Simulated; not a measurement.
# GaRu, PBE: a self-consistent calculation at fixed positions

Program: an electronic-structure code (development build), plane waves with its own PAW datasets. The cell matches entry 1523920 of the Crystallography Open Database, at 1.014 times its volume per atom.

## Input

Lengths are in Å, energies in eV and positions fractional. Keys for the starting density, mixing and convergence are left out.

```yaml
crystal:
  lattice:
    - [3.023583, 0.0, 0.0]
    - [0.0, 3.023583, 0.0]
    - [0.0, 0.0, 3.023583]
  atoms:
    - { symbol: Ga, position: [0.0, 0.0, 0.0] }
    - { symbol: Ru, position: [0.5, 0.5, 0.5] }
kpoints:
  mp_grid: { grid: [6, 6, 6], shift: [0.5, 0.5, 0.5] }
magnetization:
  spin_polarized: false
scf:
  occupations: { method: fermi_dirac, width: 0.0687 }
  lower_state_search: "off"
hamiltonian:
  pseudopotentials: { kind: paw }
  xc: pbe
basis:
  ecutwfc: 420
```

## Result

- Free energy: -9662.2763 eV per cell, -4831.1382 eV per atom (its zero depends on the PAW datasets)
- Energy extrapolated to zero smearing: -9662.2627 eV per cell
- Valence electrons: 29
- k-points at the start of the run: 10
- Spin: not polarised

Electrons near each atom are the smooth valence density's integral over a sphere (radii in Å: Ga 1.40, Ru 1.40). The spheres may overlap, only waves up to 11 Å⁻¹ are summed, and the values aren't ionic charges.

| Atom | Electrons |
|---|---|
| Ga 1 | 12.45 |
| Ru 2 | 15.38 |

Long-wave Fourier components of the smooth valence density, as its integral over the cell times exp(-iG·r), in electrons:

| h k l | d, Å | Re | Im |
|---|---|---|---|
| 0 0 1 | 3.024 | -0.64 | 0.00 |
| 0 1 0 | 3.024 | -0.64 | 0.00 |
| 1 0 0 | 3.024 | -0.64 | 0.00 |
| 0 1 1 | 2.138 | 13.7 | 0.00 |
| 0 1 -1 | 2.138 | 13.7 | 0.00 |
| 1 0 1 | 2.138 | 13.7 | 0.00 |
| 1 0 -1 | 2.138 | 13.7 | 0.00 |
| 1 1 0 | 2.138 | 13.7 | 0.00 |
| 1 -1 0 | 2.138 | 13.7 | 0.00 |
| 1 1 1 | 1.746 | 1.69 | 0.00 |
| 1 1 -1 | 1.746 | 1.69 | 0.00 |
| 1 -1 1 | 1.746 | 1.69 | 0.00 |
| 1 -1 -1 | 1.746 | 1.69 | 0.00 |
| 0 0 2 | 1.512 | 8.55 | 0.00 |

This state isn't known to be the ground state.
